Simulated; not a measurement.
# Fe2Sn4S8, a composed functional: a self-consistent calculation at fixed positions

Program: an electronic-structure code (development build), plane waves with its own PAW datasets. The cell is a known structure type with other elements put in, then strained and with its atoms displaced. It was generated, and needn't be a real material.

## Input

Lengths are in Å, energies in eV and positions fractional. Keys for the starting density, mixing and convergence are left out.

```yaml
crystal:
  lattice:
    - [0.01424, 5.321768, 5.301808]
    - [5.310585, -0.003707, 5.319755]
    - [5.306672, 5.335802, 0.000206]
  atoms:
    - { symbol: Fe, position: [0.993954, 0.006351, 0.985329] }
    - { symbol: Fe, position: [0.25503, 0.21891, 0.25038] }
    - { symbol: Sn, position: [0.639515, 0.644694, 0.599595] }
    - { symbol: Sn, position: [0.135042, 0.633188, 0.621632] }
    - { symbol: Sn, position: [0.611174, 0.631974, 0.122242] }
    - { symbol: Sn, position: [0.674294, 0.087863, 0.607645] }
    - { symbol: S, position: [0.37512, 0.399042, 0.405325] }
    - { symbol: S, position: [0.401878, 0.900728, 0.861293] }
    - { symbol: S, position: [0.366878, 0.39981, 0.84941] }
    - { symbol: S, position: [0.829418, 0.404336, 0.884213] }
    - { symbol: S, position: [0.827196, 0.390225, 0.400747] }
    - { symbol: S, position: [0.84968, 0.878897, 0.869701] }
    - { symbol: S, position: [0.359635, 0.886087, 0.362109] }
    - { symbol: S, position: [0.87931, 0.845228, 0.393774] }
kpoints:
  mp_grid: { grid: [3, 3, 3], shift: [0.5, 0.0, 0.0] }
magnetization:
  spin_polarized: false
scf:
  occupations: { method: cold, width: 0.0458 }
  lower_state_search: "off"
hamiltonian:
  pseudopotentials: { kind: paw }
  xc: { exchange: { rpw86: 0.21, slater: 0.79 }, correlation: lyp }
basis:
  ecutwfc: 420
```

## Result

- Free energy: -39256.0340 eV per cell, -2804.0024 eV per atom (its zero depends on the PAW datasets)
- Energy extrapolated to zero smearing: -39256.0337 eV per cell
- Valence electrons: 136
- k-points at the start of the run: 14
- Spin: not polarised

Electrons near each atom are the smooth valence density's integral over a sphere (radii in Å: Fe 1.40, Sn 1.40, S 1.32). The spheres may overlap, only waves up to 11 Å⁻¹ are summed, and the values aren't ionic charges.

| Atom | Electrons |
|---|---|
| Fe 1 | 15.29 |
| Fe 2 | 15.51 |
| Sn 3 | 12.42 |
| Sn 4 | 12.43 |
| Sn 5 | 12.39 |
| Sn 6 | 12.47 |
| S 7 | 5.36 |
| S 8 | 5.34 |
| S 9 | 5.27 |
| S 10 | 5.32 |
| S 11 | 5.37 |
| S 12 | 5.44 |
| S 13 | 5.52 |
| S 14 | 5.47 |

Long-wave Fourier components of the smooth valence density, as its integral over the cell times exp(-iG·r), in electrons:

| h k l | d, Å | Re | Im |
|---|---|---|---|
| 0 1 0 | 6.146 | 2.44 | 7.61 |
| 1 1 1 | 6.141 | -7.38 | -4.25 |
| 0 0 1 | 6.140 | -6.39 | 3.40 |
| 1 0 0 | 6.119 | -3.06 | 6.53 |
| 1 0 1 | 5.331 | -3.59 | 2.36 |
| 1 1 0 | 5.311 | 0.28 | -1.99 |
| 0 1 1 | 5.301 | -0.88 | -2.97 |
| 0 1 -1 | 3.768 | 25.1 | -2.79 |
| 1 1 2 | 3.763 | 25.5 | 3.51 |
| 1 2 1 | 3.758 | 25.1 | 3.54 |
| 2 1 1 | 3.756 | 25.5 | 7.55 |
| 1 -1 0 | 3.755 | 26.8 | 2.35 |
| 1 0 -1 | 3.745 | 24.5 | -5.41 |
| 1 0 2 | 3.215 | 22.3 | 28.4 |

This state isn't known to be the ground state.
